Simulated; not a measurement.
# Pd3Ti3Sn3, PBE: a self-consistent calculation at fixed positions

Program: an electronic-structure code (development build), plane waves with its own PAW datasets. The cell is a known structure type with other elements put in, then strained and with its atoms displaced. It was generated, and needn't be a real material.

## Input

Lengths are in Å, energies in eV and positions fractional. Keys for the starting density, mixing and convergence are left out.

```yaml
crystal:
  lattice:
    - [6.795737, -0.065987, -0.028319]
    - [-3.455015, 6.149279, -0.149097]
    - [-0.015868, -0.105627, 3.983297]
  atoms:
    - { symbol: Pd, position: [0.27638, 0.013773, 0.512927] }
    - { symbol: Pd, position: [0.734446, 0.733549, 0.500295] }
    - { symbol: Pd, position: [0.984081, 0.262529, 0.486089] }
    - { symbol: Ti, position: [0.585685, 0.996308, 0.013822] }
    - { symbol: Ti, position: [0.413951, 0.405301, 0.006286] }
    - { symbol: Ti, position: [0.000854, 0.588392, 0.985348] }
    - { symbol: Sn, position: [0.342345, 0.666547, 0.50006] }
    - { symbol: Sn, position: [0.654916, 0.336065, 0.516223] }
    - { symbol: Sn, position: [0.990926, 0.998072, 0.989643] }
kpoints:
  mp_grid: { grid: [3, 3, 5], shift: [0.5, 0.0, 0.0] }
magnetization:
  spin_polarized: false
scf:
  occupations: { method: gaussian, width: 0.0478 }
hamiltonian:
  pseudopotentials: { kind: paw }
  xc: pbe
basis:
  ecutwfc: 420
```

## Result

- Free energy: -46493.4532 eV per cell, -5165.9392 eV per atom (its zero depends on the PAW datasets)
- Energy extrapolated to zero smearing: -46493.4490 eV per cell
- Valence electrons: 132
- k-points at the start of the run: 23
- Spin: not polarised

Electrons near each atom are the smooth valence density's integral over a sphere (radii in Å: Pd 1.40, Ti 1.40, Sn 1.40). The spheres may overlap, only waves up to 11 Å⁻¹ are summed, and the values aren't ionic charges.

| Atom | Electrons |
|---|---|
| Pd 1 | 17.46 |
| Pd 2 | 17.51 |
| Pd 3 | 17.42 |
| Ti 4 | 10.69 |
| Ti 5 | 10.72 |
| Ti 6 | 10.65 |
| Sn 7 | 12.63 |
| Sn 8 | 12.74 |
| Sn 9 | 12.53 |

Long-wave Fourier components of the smooth valence density, as the integral over the cell of the density times exp(-iG·r), in electrons:

| h k l | d, Å | Re | Im |
|---|---|---|---|
| 0 1 0 | 6.109 | 5.85 | -1.30 |
| 1 -1 0 | 5.988 | 6.21 | -0.39 |
| 1 0 0 | 5.890 | 2.96 | 2.23 |
| 0 0 1 | 3.979 | -25.5 | 1.32 |
| 1 -2 0 | 3.523 | 4.17 | -11.9 |
| 1 1 0 | 3.464 | 1.37 | -11.8 |
| 0 1 -1 | 3.418 | 3.28 | 0.81 |
| 2 -1 0 | 3.397 | -0.48 | 14.6 |
| 1 0 -1 | 3.349 | 3.46 | -1.24 |
| 1 -1 1 | 3.342 | 5.46 | 0.35 |
| 1 -1 -1 | 3.286 | -1.84 | 0.40 |
| 0 1 1 | 3.256 | 1.51 | 1.12 |
| 1 0 1 | 3.247 | 4.33 | -0.45 |
| 0 2 0 | 3.054 | 1.91 | -1.69 |

This state isn't known to be the ground state.
